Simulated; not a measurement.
# NiCr2S4, r2SCAN +U: a self-consistent calculation at fixed positions

Program: an electronic-structure code (development build), plane waves with its own PAW datasets. The cell is strained, with displaced atoms. It was generated, and needn't be a real material.

## Input

Lengths are in Å, energies in eV and positions fractional. Keys for the starting density, mixing and convergence are left out.

```yaml
crystal:
  lattice:
    - [-0.072498, 3.444009, 0.055842]
    - [6.160794, -0.125918, -0.059124]
    - [-2.955351, 1.691867, -5.287113]
  atoms:
    - { symbol: Ni, position: [0.484499, 0.504453, 0.003448] }
    - { symbol: Cr, position: [0.245611, 0.770522, 0.516267] }
    - { symbol: Cr, position: [0.74354, 0.235, 0.49006] }
    - { symbol: S, position: [0.860738, 0.472974, 0.266859] }
    - { symbol: S, position: [0.140384, 0.521084, 0.740809] }
    - { symbol: S, position: [0.399174, 0.942528, 0.235212] }
    - { symbol: S, position: [0.605475, 0.055348, 0.761491] }
kpoints:
  mp_grid: { grid: [5, 4, 4], shift: [0.0, 0.0, 0.0] }
magnetization:
  spin_polarized: true
scf:
  occupations: { method: tetrahedron }
hamiltonian:
  pseudopotentials: { kind: paw }
  xc: r2scan
  hubbard:
    projectors: atomic
    sites:
      - { species: Cr, l: d, u: 3.08, j: 0.45 }
      - { species: Ni, l: d, u: 6.61, j: 0.55 }
basis:
  ecutwfc: 500
```

## Result

- Free energy: -16234.8206 eV per cell, -2319.2601 eV per atom (its zero depends on the PAW datasets)
- Valence electrons: 70
- k-points at the start of the run: 42
- Spin: collinear
- Total spin moment of the cell: about 8.0 μB

Electrons near each atom are the smooth valence density's integral over a sphere (radii in Å: Ni 1.38, Cr 1.40, S 1.32). The spheres may overlap, only waves up to 11 Å⁻¹ are summed, and the values aren't ionic charges. The spin moments are the program's own, from other spheres that don't overlap.

| Atom | Electrons | Spin moment, μB |
|---|---|---|
| Ni 1 | 17.50 | 1.62 |
| Cr 2 | 13.39 | 2.88 |
| Cr 3 | 13.43 | 2.88 |
| S 4 | 5.55 | -0.02 |
| S 5 | 5.56 | -0.02 |
| S 6 | 5.48 | -0.10 |
| S 7 | 5.49 | -0.10 |

Long-wave Fourier components of the smooth valence density, as the integral over the cell of the density times exp(-iG·r), in electrons:

| h k l | d, Å | Re | Im |
|---|---|---|---|
| 0 1 0 | 5.423 | -13.9 | 0.29 |
| 0 0 1 | 5.341 | -7.78 | 0.15 |
| 0 1 -1 | 5.244 | -17.1 | 0.20 |
| 1 0 0 | 3.306 | -15.0 | -1.32 |
| 1 0 1 | 3.244 | -11.8 | -1.15 |
| 0 1 1 | 3.135 | -15.4 | 0.86 |
| 0 2 -1 | 3.076 | 27.1 | -0.89 |
| 1 -1 1 | 3.056 | 27.1 | 2.18 |
| 0 1 -2 | 3.031 | -14.6 | 0.19 |
| 1 1 0 | 2.953 | 26.3 | 1.22 |
| 0 2 0 | 2.711 | 3.30 | 0.08 |
| 1 -1 0 | 2.709 | -12.1 | 0.88 |
| 0 0 2 | 2.670 | 21.4 | -1.12 |
| 0 2 -2 | 2.622 | -11.4 | -0.54 |

This state isn't known to be the ground state.
